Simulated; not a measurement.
# KF6RhRb2, PBE: a self-consistent calculation at fixed positions

Program: an electronic-structure code (development build), plane waves with its own PAW datasets. The cell is strained, with displaced atoms. It was generated, and needn't be a real material.

## Input

Lengths are in Å, energies in eV and positions fractional. Keys for the starting density, mixing and convergence are left out.

```yaml
crystal:
  lattice:
    - [-0.086442, 4.303961, 4.434225]
    - [4.332474, 0.017486, 4.330297]
    - [4.467975, 4.335534, -0.118015]
  atoms:
    - { symbol: K, position: [0.494853, 0.474901, 0.51929] }
    - { symbol: F, position: [0.768343, 0.232619, 0.234072] }
    - { symbol: F, position: [0.204975, 0.788265, 0.242923] }
    - { symbol: F, position: [0.219526, 0.781943, 0.779155] }
    - { symbol: F, position: [0.779939, 0.222062, 0.782472] }
    - { symbol: F, position: [0.244047, 0.20929, 0.78231] }
    - { symbol: F, position: [0.754935, 0.783732, 0.252311] }
    - { symbol: Rh, position: [0.990505, 0.992865, 0.006863] }
    - { symbol: Rb, position: [0.255472, 0.250231, 0.253484] }
    - { symbol: Rb, position: [0.769125, 0.755957, 0.738144] }
kpoints:
  mp_grid: { grid: [4, 4, 4], shift: [0.5, 0.0, 0.0] }
magnetization:
  spin_polarized: false
scf:
  occupations: { method: fermi_dirac }
  lower_state_search: "off"
hamiltonian:
  pseudopotentials: { kind: paw }
  xc: pbe
basis:
  ecutwfc: 420
```

## Result

- Free energy: -19332.0248 eV per cell, -1933.2025 eV per atom (its zero depends on the PAW datasets)
- Energy extrapolated to zero smearing: -19332.0246 eV per cell
- Valence electrons: 86
- k-points at the start of the run: 32
- Spin: not polarised

Electrons near each atom are the smooth valence density's integral over a sphere (radii in Å: K 1.40, F 0.96, Rh 1.40, Rb 1.40). The spheres may overlap, only waves up to 11 Å⁻¹ are summed, and the values aren't ionic charges.

| Atom | Electrons |
|---|---|
| K 1 | 8.01 |
| F 2 | 6.69 |
| F 3 | 6.73 |
| F 4 | 6.71 |
| F 5 | 6.76 |
| F 6 | 6.69 |
| F 7 | 6.70 |
| Rh 8 | 16.72 |
| Rb 9 | 7.45 |
| Rb 10 | 7.45 |

Long-wave Fourier components of the smooth valence density, as its integral over the cell times exp(-iG·r), in electrons:

| h k l | d, Å | Re | Im |
|---|---|---|---|
| 0 0 1 | 5.184 | 11.1 | -0.13 |
| 1 0 0 | 5.134 | 13.0 | 0.78 |
| 1 1 1 | 5.007 | 12.8 | -0.08 |
| 0 1 0 | 4.980 | 14.9 | -0.60 |
| 0 1 1 | 4.439 | 20.9 | -1.27 |
| 1 1 0 | 4.437 | 20.9 | 3.59 |
| 1 0 1 | 4.311 | 21.2 | -0.76 |
| 1 0 -1 | 3.220 | 14.5 | 0.34 |
| 1 1 2 | 3.110 | 14.3 | -0.06 |
| 0 1 -1 | 3.096 | 14.5 | 0.06 |
| 2 1 1 | 3.088 | 14.3 | 1.50 |
| 1 -1 0 | 3.075 | 14.7 | -2.90 |
| 1 2 1 | 3.063 | 14.4 | 2.09 |
| 0 1 2 | 2.716 | 1.25 | 0.60 |

This state isn't known to be the ground state.
